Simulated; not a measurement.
# Y4Na4O8, a composed functional: a self-consistent calculation at fixed positions

Program: an electronic-structure code (development build), plane waves with its own PAW datasets. The cell is a slab in vacuum. It was generated, and needn't be a real material.

## Input

Lengths are in Å, energies in eV and positions fractional. Keys for the starting density, mixing and convergence are left out.

```yaml
crystal:
  lattice:
    - [6.044356, 0.0, 0.0]
    - [-1.872019, 7.097299, 0.0]
    - [0.0, 0.0, 21.45234895]
  atoms:
    - { symbol: "Y", position: [0.332631, 0.799043, 0.51630035] }
    - { symbol: "Y", position: [0.031379, 0.429794, 0.4257017] }
    - { symbol: Na, position: [0.466002, 0.226513, 0.45758329] }
    - { symbol: Na, position: [0.89947, 0.010254, 0.4862165] }
    - { symbol: "Y", position: [0.202832, 0.335861, 0.57606424] }
    - { symbol: "Y", position: [0.643221, 0.189299, 0.59991269] }
    - { symbol: O, position: [0.671008, 0.868811, 0.57577591] }
    - { symbol: O, position: [0.006623, 0.724962, 0.45779763] }
    - { symbol: O, position: [0.173346, 0.646418, 0.60377299] }
    - { symbol: O, position: [0.357469, 0.504852, 0.4847223] }
    - { symbol: Na, position: [0.584991, 0.644505, 0.398804] }
    - { symbol: Na, position: [0.769635, 0.579984, 0.54423382] }
    - { symbol: O, position: [0.074181, 0.14486, 0.39622701] }
    - { symbol: O, position: [0.863228, 0.307165, 0.51959851] }
    - { symbol: O, position: [0.291496, 0.07931, 0.54932627] }
    - { symbol: O, position: [0.50785, 0.922675, 0.42482288] }
kpoints:
  mp_grid: { grid: [3, 3, 1], shift: [0.0, 0.0, 0.0] }
magnetization:
  spin_polarized: false
scf:
  occupations: { method: fermi_dirac }
  lower_state_search: "off"
hamiltonian:
  pseudopotentials: { kind: paw }
  xc: { exchange: r2scan, correlation: pbe }
efield:
  axis: 3
  dipole_correction: true
basis:
  ecutwfc: 500
```

## Result

- Free energy: -25948.8933 eV per cell, -1621.8058 eV per atom (its zero depends on the PAW datasets)
- Energy extrapolated to zero smearing: -25948.7541 eV per cell
- Valence electrons: 128
- k-points at the start of the run: 5
- Spin: not polarised

Electrons near each atom are the smooth valence density's integral over a sphere (radii in Å: Y 1.40, Na 1.40, O 0.95). The spheres may overlap, only waves up to 11 Å⁻¹ are summed, and the values aren't ionic charges.

| Atom | Electrons |
|---|---|
| Y 1 | 9.00 |
| Y 2 | 8.89 |
| Na 3 | 8.38 |
| Na 4 | 8.43 |
| Y 5 | 8.92 |
| Y 6 | 8.86 |
| O 7 | 5.55 |
| O 8 | 5.63 |
| O 9 | 5.55 |
| O 10 | 5.70 |
| Na 11 | 8.29 |
| Na 12 | 8.39 |
| O 13 | 5.50 |
| O 14 | 5.72 |
| O 15 | 5.72 |
| O 16 | 5.52 |

Long-wave Fourier components of the smooth valence density, as its integral over the cell times exp(-iG·r), in electrons:

| h k l | d, Å | Re | Im |
|---|---|---|---|
| 0 0 1 | 21.452 | -115 | 1.98 |
| 0 0 2 | 10.726 | 82.8 | -2.96 |
| 0 0 3 | 7.151 | -41.7 | 2.74 |
| 0 1 0 | 7.097 | -3.48 | -4.29 |
| 0 1 1 | 6.738 | 5.40 | 3.81 |
| 0 1 -1 | 6.738 | 0.24 | 3.07 |
| 0 1 2 | 5.919 | -5.15 | -2.11 |
| 0 1 -2 | 5.919 | 2.93 | -0.61 |
| 1 0 0 | 5.845 | -1.95 | -4.15 |
| 1 0 1 | 5.639 | 1.44 | 2.29 |
| 1 0 -1 | 5.639 | 1.41 | 5.37 |
| 0 0 4 | 5.363 | 5.53 | -1.86 |
| 1 -1 0 | 5.211 | -5.00 | 10.2 |
| 1 0 2 | 5.132 | 0.26 | -0.64 |

This state isn't known to be the ground state.
